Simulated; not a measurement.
# NiCr2Se4, r2SCAN: a self-consistent calculation at fixed positions

Program: an electronic-structure code (development build), plane waves with its own PAW datasets. The cell is a known structure type with other elements put in, at an estimated volume. It was generated, and needn't be a real material.

## Input

Lengths are in Å, energies in eV and positions fractional. Keys for the starting density, mixing and convergence are left out.

```yaml
crystal:
  lattice:
    - [0.0, 3.626011, 0.0]
    - [6.297809, 0.0, 0.0]
    - [-3.040686, 1.813006, -5.904524]
  atoms:
    - { symbol: Ni, position: [0.5, 0.5, 0.0] }
    - { symbol: Cr, position: [0.242, 0.7673, 0.516] }
    - { symbol: Cr, position: [0.758, 0.2327, 0.484] }
    - { symbol: Se, position: [0.87, 0.478, 0.26] }
    - { symbol: Se, position: [0.13, 0.522, 0.74] }
    - { symbol: Se, position: [0.381, 0.942, 0.238] }
    - { symbol: Se, position: [0.619, 0.058, 0.762] }
kpoints:
  mp_grid: { grid: [5, 3, 3], shift: [0.0, 0.5, 0.5] }
magnetization:
  spin_polarized: false
scf:
  occupations: { method: fermi_dirac }
  lower_state_search: "off"
hamiltonian:
  pseudopotentials: { kind: paw }
  xc: r2scan
basis:
  ecutwfc: 500
```

## Result

- Free energy: -34523.8376 eV per cell, -4931.9768 eV per atom (its zero depends on the PAW datasets)
- Energy extrapolated to zero smearing: -34523.6408 eV per cell
- Valence electrons: 110
- k-points at the start of the run: 23
- Spin: not polarised

Electrons near each atom are the smooth valence density's integral over a sphere (radii in Å: Ni 1.38, Cr 1.40, Se 1.40). The spheres may overlap, only waves up to 11 Å⁻¹ are summed, and the values aren't ionic charges.

| Atom | Electrons |
|---|---|
| Ni 1 | 17.54 |
| Cr 2 | 13.22 |
| Cr 3 | 13.22 |
| Se 4 | 15.11 |
| Se 5 | 15.11 |
| Se 6 | 15.06 |
| Se 7 | 15.06 |

Long-wave Fourier components of the smooth valence density, as its integral over the cell times exp(-iG·r), in electrons:

| h k l | d, Å | Re | Im |
|---|---|---|---|
| 0 0 1 | 5.904 | -7.66 | 0.00 |
| 0 1 0 | 5.599 | -15.3 | 0.00 |
| 0 1 -1 | 5.514 | -18.9 | 0.00 |
| 1 0 0 | 3.466 | -14.5 | 0.00 |
| 1 0 1 | 3.466 | -14.5 | 0.00 |
| 0 1 1 | 3.366 | -10.3 | 0.00 |
| 0 1 -2 | 3.311 | -16.2 | 0.00 |
| 0 2 -1 | 3.148 | 11.9 | 0.00 |
| 1 1 0 | 3.142 | 10.2 | 0.00 |
| 1 -1 1 | 3.142 | 10.2 | 0.00 |
| 0 0 2 | 2.952 | -11.1 | 0.00 |
| 0 2 0 | 2.800 | 31.2 | 0.00 |
| 1 1 1 | 2.784 | -39.6 | 0.00 |
| 1 -1 0 | 2.784 | -39.6 | 0.00 |

This state isn't known to be the ground state.
